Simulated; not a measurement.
# Si2LuRu2, revPBE +U with spin-orbit coupling: a self-consistent calculation at fixed positions

Program: an electronic-structure code (development build), plane waves with its own PAW datasets. The cell is a known structure type with other elements put in, then strained and with its atoms displaced. It was generated, and needn't be a real material.

## Input

Lengths are in Å, energies in eV and positions fractional. Keys for the starting density, mixing and convergence are left out.

```yaml
crystal:
  lattice:
    - [-0.011561, 4.049322, 0.017781]
    - [4.043346, -0.011561, 0.017682]
    - [1.995195, 1.998068, -4.710473]
  atoms:
    - { symbol: Si, position: [0.365221, 0.366372, 0.265344] }
    - { symbol: Si, position: [0.621688, 0.595966, 0.748253] }
    - { symbol: Lu, position: [0.002525, 0.006711, 0.015813] }
    - { symbol: Ru, position: [0.737848, 0.254276, 0.512194], spin: 2, spin_axis: [0.36329, 0.36382, -0.8577] }
    - { symbol: Ru, position: [0.234963, 0.742294, 0.487491], spin: 2, spin_axis: [0.36329, 0.36382, -0.8577] }
kpoints:
  mp_grid: { grid: [5, 5, 4], shift: [0.0, 0.5, 0.0] }
magnetization:
  noncollinear: true
  spin_orbit: true
scf:
  occupations: { method: fermi_dirac }
hamiltonian:
  pseudopotentials: { kind: paw_fr }
  xc: revpbe
  hubbard:
    projectors: all-electron-ortho-atomic
    sites: [{ species: Ru, l: d, u: 3.97, j: 1.0 }]
basis:
  ecutwfc: 420
```

## Result

- Free energy: -27803.6088 eV per cell, -5560.7218 eV per atom (its zero depends on the PAW datasets)
- Energy extrapolated to zero smearing: -27803.5676 eV per cell
- Valence electrons: 65
- k-points at the start of the run: 100
- Spin: spinor wavefunctions, with every site's spin moment under 0.01 μB

Electrons near each atom are the smooth valence density's integral over a sphere (radii in Å: Si 1.40, Lu 1.40, Ru 1.40). The spheres may overlap, only waves up to 11 Å⁻¹ are summed, and the values aren't ionic charges.

| Atom | Electrons |
|---|---|
| Si 1 | 4.29 |
| Si 2 | 4.23 |
| Lu 3 | 22.84 |
| Ru 4 | 15.77 |
| Ru 5 | 15.75 |

Eigenvalues of the Hubbard occupation matrices (spin and orbital together):

- Ru 4 4d: 0.66 0.66 0.76 0.76 0.78 0.78 0.81 0.81 0.84 0.84
- Ru 5 4d: 0.66 0.66 0.76 0.76 0.78 0.78 0.81 0.81 0.84 0.84

Long-wave Fourier components of the smooth valence density, as its integral over the cell times exp(-iG·r), in electrons:

| h k l | d, Å | Re | Im |
|---|---|---|---|
| 0 0 1 | 4.728 | -5.37 | -2.10 |
| 1 0 0 | 3.734 | 16.9 | -0.40 |
| 0 1 0 | 3.729 | 15.6 | -1.15 |
| 1 0 1 | 3.710 | 14.6 | -2.38 |
| 0 1 1 | 3.706 | 19.5 | -2.84 |
| 1 -1 0 | 2.869 | -0.04 | -1.14 |
| 1 1 1 | 2.853 | -0.06 | -4.19 |
| 1 0 -1 | 2.498 | 17.1 | 1.42 |
| 0 1 -1 | 2.497 | 15.3 | 0.99 |
| 1 0 2 | 2.477 | 18.2 | -3.02 |
| 0 1 2 | 2.475 | 12.5 | -3.60 |
| 1 1 0 | 2.456 | 30.6 | 0.64 |
| 1 -1 -1 | 2.453 | 30.2 | 3.05 |
| 1 -1 1 | 2.453 | 30.6 | 0.11 |

This state isn't known to be the ground state.
